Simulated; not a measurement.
# Ga2Sb2F4Cl2, r2SCAN50: a self-consistent calculation at fixed positions

Program: an electronic-structure code (development build), plane waves with its own PAW datasets. The cell is a known structure type with other elements put in, at an estimated volume. It was generated, and needn't be a real material.

## Input

Lengths are in Å, energies in eV and positions fractional. Keys for the starting density, mixing and convergence are left out.

```yaml
crystal:
  lattice:
    - [5.573822, 0.0, 0.0]
    - [2.786911, -6.090617, 0.0]
    - [0.0, 0.0, -5.419629]
  atoms:
    - { symbol: Ga, position: [0.3812, 0.2376, 0.75] }
    - { symbol: Ga, position: [0.6188, 0.7624, 0.25] }
    - { symbol: Sb, position: [0.0795, 0.841, 0.75] }
    - { symbol: Sb, position: [0.9205, 0.159, 0.25] }
    - { symbol: F, position: [0.2183, 0.0, 0.0] }
    - { symbol: F, position: [0.7817, 0.0, 0.5] }
    - { symbol: F, position: [0.7817, 0.0, 0.0] }
    - { symbol: F, position: [0.2183, 0.0, 0.5] }
    - { symbol: Cl, position: [0.7458, 0.5084, 0.75] }
    - { symbol: Cl, position: [0.2542, 0.4916, 0.25] }
kpoints:
  mp_grid: { grid: [3, 2, 2], shift: [0, 0, 0] }
magnetization:
  spin_polarized: false
scf:
  occupations: { method: fermi_dirac }
hamiltonian:
  pseudopotentials: { kind: paw }
  xc: r2scan50
basis:
  ecutwfc: 500
```

## Result

The hybrid ran on the mesh above. Its free energy and density were then corrected to a 4×3×4 mesh, by adding the change that an r2SCAN run showed between the two meshes.

- Free energy: -25971.8155 eV per cell, -2597.1816 eV per atom (its zero depends on the PAW datasets)
- Valence electrons: 98
- k-points at the start of the run: 8
- Spin: not polarised

Electrons near each atom are the smooth valence density's integral over a sphere (radii in Å: Ga 1.40, Sb 1.40, F 0.96, Cl 1.28). The spheres may overlap, only waves up to 11 Å⁻¹ are summed, and the values aren't ionic charges.

| Atom | Electrons |
|---|---|
| Ga 1 | 11.50 |
| Ga 2 | 11.50 |
| Sb 3 | 13.12 |
| Sb 4 | 13.12 |
| F 5 | 6.85 |
| F 6 | 6.85 |
| F 7 | 6.85 |
| F 8 | 6.85 |
| Cl 9 | 6.19 |
| Cl 10 | 6.19 |

Long-wave Fourier components of the smooth valence density, as its integral over the cell times exp(-iG·r), in electrons:

| h k l | d, Å | Re | Im |
|---|---|---|---|
| 0 1 0 | 6.091 | 29.5 | 0.00 |
| 1 0 0 | 5.068 | 9.21 | 0.00 |
| 1 1 0 | 5.068 | 9.20 | 0.00 |
| 0 1 1 | 4.049 | 1.98 | 0.00 |
| 0 1 -1 | 4.049 | -1.98 | 0.00 |
| 1 0 1 | 3.702 | 14.3 | 0.00 |
| 1 0 -1 | 3.702 | -14.3 | 0.00 |
| 1 1 1 | 3.702 | -14.3 | 0.00 |
| 1 1 -1 | 3.702 | 14.3 | 0.00 |
| 1 2 0 | 3.282 | 18.0 | 0.00 |
| 1 -1 0 | 3.282 | 18.0 | 0.00 |
| 0 2 0 | 3.045 | 3.71 | 0.00 |
| 1 2 1 | 2.807 | -36.7 | 0.00 |
| 1 2 -1 | 2.807 | 36.7 | 0.00 |

This state isn't known to be the ground state.
